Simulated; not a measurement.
# Si4Tb2Ru2, a composed functional: a self-consistent calculation at fixed positions

Program: an electronic-structure code (development build), plane waves with its own PAW datasets. The cell is a known structure type with other elements put in, then strained and with its atoms displaced. It was generated, and needn't be a real material.

## Input

Lengths are in Å, energies in eV and positions fractional. Keys for the starting density, mixing and convergence are left out.

```yaml
crystal:
  lattice:
    - [3.904623, 0.05888, -0.00486]
    - [1.83145, -8.263484, -0.070847]
    - [0.00482, -0.033062, -3.862049]
  atoms:
    - { symbol: Si, position: [0.744347, 0.503876, 0.740703] }
    - { symbol: Si, position: [0.242768, 0.497526, 0.239721] }
    - { symbol: Tb, position: [0.105106, 0.79348, 0.751743] }
    - { symbol: Tb, position: [0.892892, 0.210197, 0.257079] }
    - { symbol: Ru, position: [0.322903, 0.355214, 0.751283] }
    - { symbol: Ru, position: [0.674516, 0.644117, 0.248232] }
    - { symbol: Si, position: [0.442763, 0.083665, 0.745477] }
    - { symbol: Si, position: [0.536003, 0.917859, 0.241793] }
kpoints:
  mp_grid: { grid: [5, 2, 5], shift: [0.0, 0.0, 0.5] }
magnetization:
  spin_polarized: false
scf:
  occupations: { method: fermi_dirac }
  lower_state_search: "off"
hamiltonian:
  pseudopotentials: { kind: paw }
  xc:
    exchange: { pbe: { weight: 1.0, kappa: 0.455, mu: 0.1977 } }
    correlation: pbesol
basis:
  ecutwfc: 420
```

## Result

- Free energy: -34079.3662 eV per cell, -4259.9208 eV per atom (its zero depends on the PAW datasets)
- Energy extrapolated to zero smearing: -34078.5800 eV per cell
- Valence electrons: 86
- k-points at the start of the run: 26
- Spin: not polarised

Electrons near each atom are the smooth valence density's integral over a sphere (radii in Å: Si 1.40, Tb 1.40, Ru 1.40). The spheres may overlap, only waves up to 11 Å⁻¹ are summed, and the values aren't ionic charges.

| Atom | Electrons |
|---|---|
| Si 1 | 4.42 |
| Si 2 | 4.41 |
| Tb 3 | 17.06 |
| Tb 4 | 17.06 |
| Ru 5 | 16.01 |
| Ru 6 | 16.01 |
| Si 7 | 3.85 |
| Si 8 | 3.83 |

Long-wave Fourier components of the smooth valence density, as its integral over the cell times exp(-iG·r), in electrons:

| h k l | d, Å | Re | Im |
|---|---|---|---|
| 0 1 0 | 8.289 | -10.2 | -0.14 |
| 0 2 0 | 4.145 | -24.4 | 0.49 |
| 0 0 1 | 3.862 | -0.18 | 0.01 |
| 1 0 0 | 3.825 | 7.52 | -0.19 |
| 1 1 0 | 3.775 | 8.26 | -0.45 |
| 0 1 1 | 3.523 | -6.32 | 1.12 |
| 0 1 -1 | 3.478 | 5.88 | 0.46 |
| 1 -1 0 | 3.234 | 8.90 | -0.19 |
| 1 2 0 | 3.144 | 9.16 | 0.29 |
| 0 2 1 | 2.849 | -27.1 | 0.52 |
| 0 2 -1 | 2.802 | 27.4 | 0.20 |
| 0 3 0 | 2.763 | -0.65 | 0.67 |
| 1 0 -1 | 2.719 | -28.2 | -0.62 |
| 1 0 1 | 2.716 | 27.4 | -0.27 |

This state isn't known to be the ground state.
